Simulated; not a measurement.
# AuO4La2, a composed functional: a self-consistent calculation at fixed positions

Program: an electronic-structure code (development build), plane waves with its own PAW datasets. The cell is a known structure type with other elements put in, then strained and with its atoms displaced. It was generated, and needn't be a real material.

## Input

Lengths are in Å, energies in eV and positions fractional. Keys for the starting density, mixing and convergence are left out.

```yaml
crystal:
  lattice:
    - [0.028636, 3.984901, 0.019245]
    - [3.990329, 0.028636, -0.008172]
    - [2.021953, 1.977402, -5.896413]
  atoms:
    - { symbol: Au, position: [0.019501, 0.005312, 0.989707] }
    - { symbol: O, position: [0.477953, 0.003435, 0.010423] }
    - { symbol: O, position: [0.00658, 0.50611, 0.005096] }
    - { symbol: O, position: [0.765694, 0.249885, 0.503166] }
    - { symbol: O, position: [0.241306, 0.735388, 0.499898] }
    - { symbol: La, position: [0.362136, 0.361998, 0.299132] }
    - { symbol: La, position: [0.634941, 0.659626, 0.702013] }
kpoints:
  mp_grid: { grid: [5, 5, 3], shift: [0.0, 0.0, 0.0] }
magnetization:
  spin_polarized: false
scf:
  occupations: { method: fermi_dirac, width: 0.084 }
  lower_state_search: "off"
hamiltonian:
  pseudopotentials: { kind: paw }
  xc:
    exchange: { pbe: { weight: 1.0, kappa: 0.928, mu: 0.2459 } }
    correlation: pbe
basis:
  ecutwfc: 420
```

## Result

- Free energy: -28039.6016 eV per cell, -4005.6574 eV per atom (its zero depends on the PAW datasets)
- Energy extrapolated to zero smearing: -28039.5965 eV per cell
- Valence electrons: 65
- k-points at the start of the run: 38
- Spin: not polarised

Electrons near each atom are the smooth valence density's integral over a sphere (radii in Å: Au 1.40, O 0.95, La 1.40). The spheres may overlap, only waves up to 11 Å⁻¹ are summed, and the values aren't ionic charges.

| Atom | Electrons |
|---|---|
| Au 1 | 18.51 |
| O 2 | 5.81 |
| O 3 | 5.78 |
| O 4 | 5.77 |
| O 5 | 5.78 |
| La 6 | 8.44 |
| La 7 | 8.44 |

Long-wave Fourier components of the smooth valence density, as its integral over the cell times exp(-iG·r), in electrons:

| h k l | d, Å | Re | Im |
|---|---|---|---|
| 0 0 1 | 5.902 | 11.4 | 0.65 |
| 1 0 0 | 3.787 | 7.03 | -2.67 |
| 0 1 1 | 3.785 | 7.62 | 0.86 |
| 0 1 0 | 3.775 | 6.53 | 0.04 |
| 1 0 1 | 3.764 | 6.86 | -1.50 |
| 0 0 2 | 2.951 | 22.6 | 0.49 |
| 1 1 1 | 2.840 | 1.03 | -1.32 |
| 1 0 -1 | 2.813 | 17.0 | -2.87 |
| 0 1 2 | 2.808 | 17.2 | 0.32 |
| 1 -1 0 | 2.799 | 0.83 | -0.48 |
| 0 1 -1 | 2.796 | 18.0 | -1.29 |
| 1 0 2 | 2.786 | 18.6 | -0.40 |
| 1 1 0 | 2.563 | 8.71 | -1.42 |
| 1 1 2 | 2.555 | 7.82 | 0.58 |

This state isn't known to be the ground state.
